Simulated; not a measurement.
# O, PBE: a self-consistent calculation at fixed positions

Program: an electronic-structure code (development build), plane waves with its own PAW datasets. The system is an isolated atom, molecule or cluster in a periodic box.

## Input

Lengths are in Å, energies in eV and positions fractional. Keys for the starting density, mixing and convergence are left out.

```yaml
crystal:
  lattice:
    - [8.512098, 0.0, 0.0]
    - [0.0, 6.966176, 0.0]
    - [0.0, 0.0, 5.260829]
  atoms:
    - { symbol: O, position: [0.716296, 0.271707, 0.122641] }
kpoints:
  mp_grid: { grid: [1, 1, 1], shift: [0.0, 0.0, 0.0] }
magnetization:
  spin_polarized: false
scf:
  occupations: { method: fermi_dirac }
  lower_state_search: "off"
hamiltonian:
  pseudopotentials: { kind: paw }
  xc: pbe
basis:
  ecutwfc: 420
```

## Result

- Free energy: -560.3252 eV per cell, -560.3252 eV per atom (its zero depends on the PAW datasets)
- Energy extrapolated to zero smearing: -560.1343 eV per cell
- Valence electrons: 6
- k-points at the start of the run: 1
- Spin: not polarised

Electrons near each atom are the smooth valence density's integral over a sphere (radii in Å: O 0.95). The spheres may overlap, only waves up to 11 Å⁻¹ are summed, and the values aren't ionic charges.

| Atom | Electrons |
|---|---|
| O 1 | 5.00 |

Long-wave Fourier components of the smooth valence density, as its integral over the cell times exp(-iG·r), in electrons:

| h k l | d, Å | Re | Im |
|---|---|---|---|
| 1 0 0 | 8.512 | -1.20 | 5.58 |
| 0 1 0 | 6.966 | -0.76 | -5.53 |
| 1 1 0 | 5.391 | 5.31 | 0.40 |
| 1 -1 0 | 5.391 | -5.00 | -1.82 |
| 0 0 1 | 5.261 | 3.80 | -3.69 |
| 1 0 1 | 4.475 | 2.68 | 4.29 |
| 1 0 -1 | 4.475 | -4.21 | 2.81 |
| 2 0 0 | 4.256 | -4.53 | -2.04 |
| 0 1 1 | 4.198 | -3.90 | -3.05 |
| 0 1 -1 | 4.198 | 2.93 | -3.98 |
| 1 1 1 | 3.765 | 3.63 | -3.03 |
| 1 1 -1 | 3.765 | 3.14 | 3.54 |
| 1 -1 1 | 3.765 | -4.32 | 1.94 |
| 1 -1 -1 | 3.765 | -2.07 | -4.26 |

This state isn't known to be the ground state.
